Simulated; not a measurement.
# F6TiNi, a composed functional: a self-consistent calculation at fixed positions

Program: an electronic-structure code (development build), plane waves with its own PAW datasets. The cell is a known structure type with other elements put in, at an estimated volume. It was generated, and needn't be a real material.

## Input

Lengths are in Å, energies in eV and positions fractional. Keys for the starting density, mixing and convergence are left out.

```yaml
crystal:
  lattice:
    - [4.84330805, 0.0, 0.0]
    - [-2.42165452, 4.1944296, 0.0]
    - [-2.42165452, 1.3981432, 4.61271696]
  atoms:
    - { symbol: F, position: [0.248, 0.085, 0.787] }
    - { symbol: F, position: [0.915, 0.376, 0.787] }
    - { symbol: F, position: [0.624, 0.752, 0.787] }
    - { symbol: F, position: [0.752, 0.915, 0.213] }
    - { symbol: F, position: [0.085, 0.624, 0.213] }
    - { symbol: F, position: [0.376, 0.248, 0.213] }
    - { symbol: Ti, position: [0.5, 0.5, 0.5] }
    - { symbol: Ni, position: [0.0, 0.0, 0.0] }
kpoints:
  mp_grid: { grid: [5, 5, 4], shift: [0.5, 0.5, 0.0] }
magnetization:
  spin_polarized: false
scf:
  occupations: { method: fermi_dirac, width: 0.0157 }
  lower_state_search: "off"
hamiltonian:
  pseudopotentials: { kind: paw }
  xc: { exchange: { slater: 0.6, rpbe: 0.4 }, correlation: pbe }
basis:
  ecutwfc: 420
```

## Result

- Free energy: -13012.1134 eV per cell, -1626.5142 eV per atom (its zero depends on the PAW datasets)
- Energy extrapolated to zero smearing: -13012.1117 eV per cell
- Valence electrons: 72
- k-points at the start of the run: 51
- Spin: not polarised

Electrons near each atom are the smooth valence density's integral over a sphere (radii in Å: F 0.96, Ti 1.40, Ni 1.38). The spheres may overlap, only waves up to 11 Å⁻¹ are summed, and the values aren't ionic charges.

| Atom | Electrons |
|---|---|
| F 1 | 6.69 |
| F 2 | 6.69 |
| F 3 | 6.69 |
| F 4 | 6.69 |
| F 5 | 6.69 |
| F 6 | 6.69 |
| Ti 7 | 10.78 |
| Ni 8 | 19.63 |

Long-wave Fourier components of the smooth valence density, as its integral over the cell times exp(-iG·r), in electrons:

| h k l | d, Å | Re | Im |
|---|---|---|---|
| 0 0 1 | 4.613 | 15.2 | 0.00 |
| 0 1 0 | 4.014 | 8.38 | 0.00 |
| 1 0 0 | 4.014 | 8.38 | 0.00 |
| 1 -1 -1 | 4.014 | 8.38 | 0.00 |
| 1 0 -1 | 3.587 | 25.1 | 0.00 |
| 0 1 1 | 3.587 | 25.1 | 0.00 |
| 1 -1 0 | 3.587 | 25.1 | 0.00 |
| 0 1 -1 | 2.669 | 17.3 | 0.00 |
| 1 0 1 | 2.669 | 17.3 | 0.00 |
| 1 -1 -2 | 2.669 | 17.3 | 0.00 |
| 1 1 0 | 2.422 | 4.09 | 0.00 |
| 1 -2 -1 | 2.422 | 4.09 | 0.00 |
| 2 -1 -1 | 2.422 | 4.09 | 0.00 |
| 0 1 2 | 2.310 | 5.46 | 0.00 |

This state isn't known to be the ground state.
